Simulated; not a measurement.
# CoPtF6, r2SCAN: a self-consistent calculation at fixed positions

Program: an electronic-structure code (development build), plane waves with its own PAW datasets. The cell is a known structure type with other elements put in, at an estimated volume. It was generated, and needn't be a real material.

## Input

Lengths are in Å, energies in eV and positions fractional. Keys for the starting density, mixing and convergence are left out.

```yaml
crystal:
  lattice:
    - [4.94108893, 0.0, 0.0]
    - [-2.47054496, 4.27911249, 0.0]
    - [0.0, -2.85273802, 4.68020523]
  atoms:
    - { symbol: Co, position: [0.0, 0.0, 0.0] }
    - { symbol: Pt, position: [0.5, 0.0, 0.5] }
    - { symbol: F, position: [0.2743, 0.1651, 0.7361] }
    - { symbol: F, position: [0.571, 0.8453, 0.7361] }
    - { symbol: F, position: [0.8908, 0.4618, 0.7361] }
    - { symbol: F, position: [0.7257, 0.8349, 0.2639] }
    - { symbol: F, position: [0.429, 0.1547, 0.2639] }
    - { symbol: F, position: [0.1092, 0.5382, 0.2639] }
kpoints:
  mp_grid: { grid: [5, 5, 4], shift: [0.0, 0.0, 0.5] }
magnetization:
  spin_polarized: false
scf:
  occupations: { method: gaussian, width: 0.0452 }
  lower_state_search: "off"
hamiltonian:
  pseudopotentials: { kind: paw }
  xc: r2scan
basis:
  ecutwfc: 500
```

## Result

- Free energy: -22521.2003 eV per cell, -2815.1500 eV per atom (its zero depends on the PAW datasets)
- Energy extrapolated to zero smearing: -22521.1889 eV per cell
- Valence electrons: 77
- k-points at the start of the run: 50
- Spin: not polarised

Electrons near each atom are the smooth valence density's integral over a sphere (radii in Å: Co 1.39, Pt 1.40, F 0.96). The spheres may overlap, only waves up to 11 Å⁻¹ are summed, and the values aren't ionic charges.

| Atom | Electrons |
|---|---|
| Co 1 | 15.98 |
| Pt 2 | 18.11 |
| F 3 | 6.77 |
| F 4 | 6.77 |
| F 5 | 6.77 |
| F 6 | 6.77 |
| F 7 | 6.77 |
| F 8 | 6.77 |

Long-wave Fourier components of the smooth valence density, as its integral over the cell times exp(-iG·r), in electrons:

| h k l | d, Å | Re | Im |
|---|---|---|---|
| 0 0 1 | 4.680 | -2.81 | 0.00 |
| 1 0 0 | 4.093 | -2.58 | 0.00 |
| 0 1 -1 | 4.093 | -2.58 | 0.00 |
| 1 -1 0 | 4.093 | -2.58 | 0.00 |
| 1 0 -1 | 3.654 | 26.8 | 0.00 |
| 1 -1 1 | 3.654 | 26.8 | 0.00 |
| 0 1 0 | 3.654 | 26.8 | 0.00 |
| 0 1 -2 | 2.714 | 20.9 | 0.00 |
| 1 0 1 | 2.714 | 20.9 | 0.00 |
| 1 -1 -1 | 2.714 | 20.9 | 0.00 |
| 1 1 -1 | 2.470 | 5.88 | 0.00 |
| 2 -1 0 | 2.470 | 5.88 | 0.00 |
| 1 -2 1 | 2.470 | 5.88 | 0.00 |
| 0 1 1 | 2.348 | 5.13 | 0.00 |

This state isn't known to be the ground state.
